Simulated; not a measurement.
# Mg4Zn8, r2SCAN: a self-consistent calculation at fixed positions

Program: an electronic-structure code (development build), plane waves with its own PAW datasets. The cell matches entry 5910078 of the Crystallography Open Database, at 0.990 times its volume per atom.

## Input

Lengths are in Å, energies in eV and positions fractional. Keys for the starting density, mixing and convergence are left out.

```yaml
crystal:
  lattice:
    - [2.566728, 4.445703, 0.0]
    - [-2.566728, 4.445703, 0.0]
    - [0.0, 0.0, 8.452759]
  atoms:
    - { symbol: Mg, position: [0.33333, 0.33334, 0.06681] }
    - { symbol: Mg, position: [0.66667, 0.66666, 0.56681] }
    - { symbol: Mg, position: [0.33333, 0.33334, 0.43319] }
    - { symbol: Mg, position: [0.66667, 0.66666, 0.93319] }
    - { symbol: Zn, position: [0.0, 0.0, 0.0] }
    - { symbol: Zn, position: [0.0, 0.0, 0.5] }
    - { symbol: Zn, position: [0.33977, 0.83011, 0.25] }
    - { symbol: Zn, position: [0.16988, 0.16989, 0.75] }
    - { symbol: Zn, position: [0.83012, 0.33976, 0.25] }
    - { symbol: Zn, position: [0.66023, 0.16989, 0.75] }
    - { symbol: Zn, position: [0.83012, 0.83011, 0.25] }
    - { symbol: Zn, position: [0.16988, 0.66024, 0.75] }
kpoints:
  mp_grid: { grid: [4, 4, 2], shift: [0.0, 0.0, 0.5] }
magnetization:
  spin_polarized: false
scf:
  occupations: { method: fermi_dirac }
  lower_state_search: "off"
hamiltonian:
  pseudopotentials: { kind: paw }
  xc: r2scan
basis:
  ecutwfc: 500
```

## Result

- Free energy: -34312.9654 eV per cell, -2859.4138 eV per atom (its zero depends on the PAW datasets)
- Energy extrapolated to zero smearing: -34312.9065 eV per cell
- Valence electrons: 136
- k-points at the start of the run: 4
- Spin: not polarised

Electrons near each atom are the smooth valence density's integral over a sphere (radii in Å: Mg 1.40, Zn 1.40). The spheres may overlap, only waves up to 11 Å⁻¹ are summed, and the values aren't ionic charges.

| Atom | Electrons |
|---|---|
| Mg 1 | 8.89 |
| Mg 2 | 8.89 |
| Mg 3 | 8.89 |
| Mg 4 | 8.89 |
| Zn 5 | 11.45 |
| Zn 6 | 11.45 |
| Zn 7 | 11.46 |
| Zn 8 | 11.46 |
| Zn 9 | 11.46 |
| Zn 10 | 11.46 |
| Zn 11 | 11.46 |
| Zn 12 | 11.46 |

Long-wave Fourier components of the smooth valence density, as its integral over the cell times exp(-iG·r), in electrons:

| h k l | d, Å | Re | Im |
|---|---|---|---|
| 1 1 0 | 4.446 | 12.2 | 0.00 |
| 0 1 0 | 4.446 | 12.2 | 0.00 |
| 1 0 0 | 4.446 | 12.2 | 0.00 |
| 0 0 2 | 4.226 | -17.8 | 0.00 |
| 1 1 1 | 3.935 | -6.28 | 0.00 |
| 1 1 -1 | 3.935 | 6.28 | 0.00 |
| 0 1 1 | 3.935 | 6.28 | 0.00 |
| 0 1 -1 | 3.935 | -6.28 | 0.00 |
| 1 0 1 | 3.935 | 6.28 | 0.00 |
| 1 0 -1 | 3.935 | -6.28 | 0.00 |
| 1 1 2 | 3.063 | 0.28 | 0.00 |
| 1 1 -2 | 3.063 | 0.28 | 0.00 |
| 0 1 2 | 3.063 | 0.28 | 0.00 |
| 0 1 -2 | 3.063 | 0.28 | 0.00 |

This state isn't known to be the ground state.
